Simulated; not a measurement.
# Ba2Mg2F8, r2SCAN: a self-consistent calculation at fixed positions

Program: an electronic-structure code (development build), plane waves with its own PAW datasets. The cell is a slab in vacuum. It was generated, and needn't be a real material.

## Input

Lengths are in Å, energies in eV and positions fractional. Keys for the starting density, mixing and convergence are left out.

```yaml
crystal:
  lattice:
    - [4.212661, 0.0, 0.0]
    - [0.008001, -5.937041, 0.0]
    - [0.0, 0.0, 18.325176]
  atoms:
    - { symbol: Ba, position: [0.06029, 0.443859, 0.158791] }
    - { symbol: Ba, position: [0.570274, 0.990824, 0.333457] }
    - { symbol: Mg, position: [0.531599, 0.975852, 0.110702] }
    - { symbol: Mg, position: [0.044421, 0.511155, 0.371712] }
    - { symbol: F, position: [0.591736, 0.202825, 0.206347] }
    - { symbol: F, position: [0.079098, 0.693992, 0.282904] }
    - { symbol: F, position: [0.56464, 0.770898, 0.175006] }
    - { symbol: F, position: [0.070625, 0.263643, 0.311566] }
    - { symbol: F, position: [0.584757, 0.308159, 0.068598] }
    - { symbol: F, position: [0.559528, 0.815551, 0.016054] }
    - { symbol: F, position: [0.068968, 0.996629, 0.091897] }
    - { symbol: F, position: [0.555586, 0.496579, 0.382524] }
kpoints:
  mp_grid: { grid: [4, 3, 1], shift: [0.0, 0.0, 0.0] }
magnetization:
  spin_polarized: false
scf:
  occupations: { method: fermi_dirac, width: 0.0861 }
  lower_state_search: "off"
hamiltonian:
  pseudopotentials: { kind: paw }
  xc: r2scan
basis:
  ecutwfc: 500
```

## Result

- Free energy: -22275.7100 eV per cell, -1856.3092 eV per atom (its zero depends on the PAW datasets)
- Energy extrapolated to zero smearing: -22275.6179 eV per cell
- Valence electrons: 96
- k-points at the start of the run: 7
- Spin: not polarised

Electrons near each atom are the smooth valence density's integral over a sphere (radii in Å: Ba 1.40, Mg 1.40, F 0.96). The spheres may overlap, only waves up to 11 Å⁻¹ are summed, and the values aren't ionic charges.

| Atom | Electrons |
|---|---|
| Ba 1 | 7.30 |
| Ba 2 | 7.29 |
| Mg 3 | 10.18 |
| Mg 4 | 9.52 |
| F 5 | 6.74 |
| F 6 | 6.73 |
| F 7 | 6.80 |
| F 8 | 6.77 |
| F 9 | 6.68 |
| F 10 | 6.56 |
| F 11 | 6.71 |
| F 12 | 6.72 |

Long-wave Fourier components of the smooth valence density, as its integral over the cell times exp(-iG·r), in electrons:

| h k l | d, Å | Re | Im |
|---|---|---|---|
| 0 0 1 | 18.325 | 16.5 | -68.0 |
| 0 0 2 | 9.163 | -13.0 | -8.03 |
| 0 0 3 | 6.108 | 12.1 | -20.9 |
| 0 1 0 | 5.937 | 0.56 | -0.41 |
| 0 1 1 | 5.648 | 15.5 | 4.10 |
| 0 1 -1 | 5.648 | 20.9 | 0.19 |
| 0 1 2 | 4.982 | 3.76 | -16.5 |
| 0 1 -2 | 4.982 | 5.35 | 23.3 |
| 0 0 4 | 4.581 | -22.8 | -15.9 |
| 0 1 3 | 4.257 | -8.28 | 0.34 |
| 0 1 -3 | 4.257 | -4.25 | 2.92 |
| 1 0 0 | 4.213 | -11.5 | 4.98 |
| 1 0 1 | 4.106 | -13.6 | 8.38 |
| 1 0 -1 | 4.106 | -16.4 | 2.73 |

This state isn't known to be the ground state.
